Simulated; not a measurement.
# Ta2P2, PBE: a self-consistent calculation at fixed positions

Program: an electronic-structure code (development build), plane waves with its own PAW datasets. The cell is strained, with displaced atoms. It was generated, and needn't be a real material.

## Input

Lengths are in Å, energies in eV and positions fractional. Keys for the starting density, mixing and convergence are left out.

```yaml
crystal:
  lattice:
    - [-0.027763, 3.216627, -0.022211]
    - [3.235513, -0.027763, -0.015783]
    - [1.630867, 1.632418, -5.641111]
  atoms:
    - { symbol: Ta, position: [0.992983, 0.003761, 0.978794] }
    - { symbol: Ta, position: [0.735143, 0.240067, 0.483827] }
    - { symbol: P, position: [0.483874, 0.522878, 0.996092] }
    - { symbol: P, position: [0.257632, 0.745088, 0.521081] }
kpoints:
  mp_grid: { grid: [6, 6, 3], shift: [0.0, 0.5, 0.0] }
magnetization:
  spin_polarized: false
scf:
  occupations: { method: fermi_dirac }
  lower_state_search: "off"
hamiltonian:
  pseudopotentials: { kind: paw }
  xc: pbe
basis:
  ecutwfc: 420
```

## Result

- Free energy: -21374.7914 eV per cell, -5343.6979 eV per atom (its zero depends on the PAW datasets)
- Energy extrapolated to zero smearing: -21374.7653 eV per cell
- Valence electrons: 36
- k-points at the start of the run: 54
- Spin: not polarised

Electrons near each atom are the smooth valence density's integral over a sphere (radii in Å: Ta 1.40, P 1.39). The spheres may overlap, only waves up to 11 Å⁻¹ are summed, and the values aren't ionic charges.

| Atom | Electrons |
|---|---|
| Ta 1 | 11.87 |
| Ta 2 | 11.88 |
| P 3 | 5.57 |
| P 4 | 5.62 |

Long-wave Fourier components of the smooth valence density, as its integral over the cell times exp(-iG·r), in electrons:

| h k l | d, Å | Re | Im |
|---|---|---|---|
| 0 0 1 | 5.622 | -0.01 | 0.91 |
| 0 1 1 | 3.117 | 3.61 | 5.91 |
| 1 0 1 | 3.103 | 6.57 | -3.89 |
| 0 1 0 | 3.101 | 5.38 | -4.78 |
| 1 0 0 | 3.081 | 4.12 | 5.00 |
| 0 0 2 | 2.811 | 15.0 | 2.52 |
| 0 1 2 | 2.461 | 5.40 | -2.48 |
| 1 0 2 | 2.457 | 1.92 | 5.20 |
| 0 1 -1 | 2.437 | 4.18 | 3.37 |
| 1 0 -1 | 2.424 | 3.84 | -4.42 |
| 1 -1 0 | 2.301 | -0.04 | 0.42 |
| 1 1 1 | 2.261 | 0.10 | -0.33 |
| 1 -1 1 | 2.131 | 8.69 | 1.33 |
| 1 -1 -1 | 2.127 | 8.75 | -0.39 |

This state isn't known to be the ground state.
